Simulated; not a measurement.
# La2Ag2Ge2, r2SCAN: a self-consistent calculation at fixed positions

Program: an electronic-structure code (development build), plane waves with its own PAW datasets. The cell is a known structure type with other elements put in, then strained and with its atoms displaced. It was generated, and needn't be a real material.

## Input

Lengths are in Å, energies in eV and positions fractional. Keys for the starting density, mixing and convergence are left out.

```yaml
crystal:
  lattice:
    - [4.530953, -0.068636, 0.057269]
    - [-2.324917, 4.082225, -0.08412]
    - [0.104738, -0.117175, 8.20815]
  atoms:
    - { symbol: La, position: [0.998439, 0.021116, 0.997138] }
    - { symbol: La, position: [0.03886, 0.036822, 0.507595] }
    - { symbol: Ag, position: [0.34165, 0.679239, 0.24105] }
    - { symbol: Ag, position: [0.653793, 0.328027, 0.734329] }
    - { symbol: Ge, position: [0.31947, 0.65178, 0.785879] }
    - { symbol: Ge, position: [0.669593, 0.332151, 0.272502] }
kpoints:
  mp_grid: { grid: [5, 5, 3], shift: [0.0, 0.5, 0.0] }
magnetization:
  spin_polarized: false
scf:
  occupations: { method: fermi_dirac, width: 0.0134 }
  lower_state_search: "off"
hamiltonian:
  pseudopotentials: { kind: paw }
  xc: r2scan
basis:
  ecutwfc: 500
```

## Result

- Free energy: -36347.1092 eV per cell, -6057.8515 eV per atom (its zero depends on the PAW datasets)
- Energy extrapolated to zero smearing: -36347.1092 eV per cell
- Valence electrons: 88
- k-points at the start of the run: 38
- Spin: not polarised

Electrons near each atom are the smooth valence density's integral over a sphere (radii in Å: La 1.40, Ag 1.40, Ge 1.40). The spheres may overlap, only waves up to 11 Å⁻¹ are summed, and the values aren't ionic charges.

| Atom | Electrons |
|---|---|
| La 1 | 8.15 |
| La 2 | 8.11 |
| Ag 3 | 18.20 |
| Ag 4 | 18.21 |
| Ge 5 | 13.01 |
| Ge 6 | 12.98 |

Long-wave Fourier components of the smooth valence density, as the integral over the cell of the density times exp(-iG·r), in electrons:

| h k l | d, Å | Re | Im |
|---|---|---|---|
| 0 0 1 | 8.204 | 0.35 | 0.34 |
| 0 0 2 | 4.102 | -38.8 | 3.13 |
| 0 1 0 | 4.045 | -14.0 | -2.48 |
| 1 -1 0 | 4.002 | -14.4 | 0.41 |
| 1 0 0 | 3.903 | -15.3 | -1.93 |
| 0 1 -1 | 3.668 | -7.86 | 6.88 |
| 1 -1 1 | 3.648 | 6.27 | 7.88 |
| 0 1 1 | 3.589 | 7.31 | 4.76 |
| 1 -1 -1 | 3.547 | -6.62 | 4.47 |
| 1 0 1 | 3.536 | -4.33 | -3.31 |
| 1 0 -1 | 3.514 | 4.82 | -4.77 |
| 0 1 -2 | 2.921 | 29.9 | 1.43 |
| 1 -1 2 | 2.917 | 26.1 | -0.71 |
| 0 1 2 | 2.842 | 25.1 | -2.88 |

This state isn't known to be the ground state.
